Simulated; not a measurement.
# Pd5I2Al, a composed functional: a self-consistent calculation at fixed positions

Program: an electronic-structure code (development build), plane waves with its own PAW datasets. The cell is strained, with displaced atoms. It was generated, and needn't be a real material.

## Input

Lengths are in Å, energies in eV and positions fractional. Keys for the starting density, mixing and convergence are left out.

```yaml
crystal:
  lattice:
    - [-0.013957, 4.142463, -0.023031]
    - [4.169061, -0.013957, 0.002991]
    - [2.070332, 2.119838, -10.10131]
  atoms:
    - { symbol: Pd, position: [0.045459, 0.014219, 0.973556] }
    - { symbol: I, position: [0.200069, 0.189669, 0.625122] }
    - { symbol: I, position: [0.755914, 0.828775, 0.378454] }
    - { symbol: Pd, position: [0.567534, 0.13567, 0.815098] }
    - { symbol: Pd, position: [0.073089, 0.605334, 0.824266] }
    - { symbol: Pd, position: [0.429043, 0.923837, 0.157067] }
    - { symbol: Pd, position: [0.924195, 0.426904, 0.175778] }
    - { symbol: Al, position: [0.497838, 0.501791, 0.99233] }
kpoints:
  mp_grid: { grid: [5, 5, 2], shift: [0.0, 0.0, 0.5] }
magnetization:
  spin_polarized: false
scf:
  occupations: { method: fermi_dirac }
  lower_state_search: "off"
hamiltonian:
  pseudopotentials: { kind: paw }
  xc: { exchange: r2scan, correlation: pbesol }
basis:
  ecutwfc: 500
```

## Result

- Free energy: -50590.4067 eV per cell, -6323.8008 eV per atom (its zero depends on the PAW datasets)
- Energy extrapolated to zero smearing: -50590.3412 eV per cell
- Valence electrons: 127
- k-points at the start of the run: 25
- Spin: not polarised

Electrons near each atom are the smooth valence density's integral over a sphere (radii in Å: Pd 1.40, I 1.40, Al 1.40). The spheres may overlap, only waves up to 11 Å⁻¹ are summed, and the values aren't ionic charges.

| Atom | Electrons |
|---|---|
| Pd 1 | 17.47 |
| I 2 | 15.08 |
| I 3 | 15.04 |
| Pd 4 | 17.39 |
| Pd 5 | 17.36 |
| Pd 6 | 17.23 |
| Pd 7 | 17.16 |
| Al 8 | 2.05 |

Long-wave Fourier components of the smooth valence density, as its integral over the cell times exp(-iG·r), in electrons:

| h k l | d, Å | Re | Im |
|---|---|---|---|
| 0 0 1 | 10.091 | 28.5 | 4.64 |
| 0 0 2 | 5.045 | -17.9 | 2.26 |
| 0 1 0 | 4.084 | 21.4 | -3.54 |
| 0 1 1 | 4.082 | 22.9 | 0.29 |
| 1 0 1 | 4.066 | 26.9 | -2.01 |
| 1 0 0 | 4.049 | 16.2 | -3.43 |
| 0 1 -1 | 3.546 | -11.4 | -1.33 |
| 1 0 2 | 3.545 | -10.8 | -1.46 |
| 0 1 2 | 3.542 | -4.28 | 4.49 |
| 1 0 -1 | 3.510 | -9.03 | -8.28 |
| 0 0 3 | 3.364 | -22.4 | -0.95 |
| 1 -1 0 | 2.948 | -14.3 | -5.45 |
| 1 1 1 | 2.929 | -14.6 | 3.15 |
| 1 0 3 | 2.907 | 25.9 | 9.64 |

This state isn't known to be the ground state.
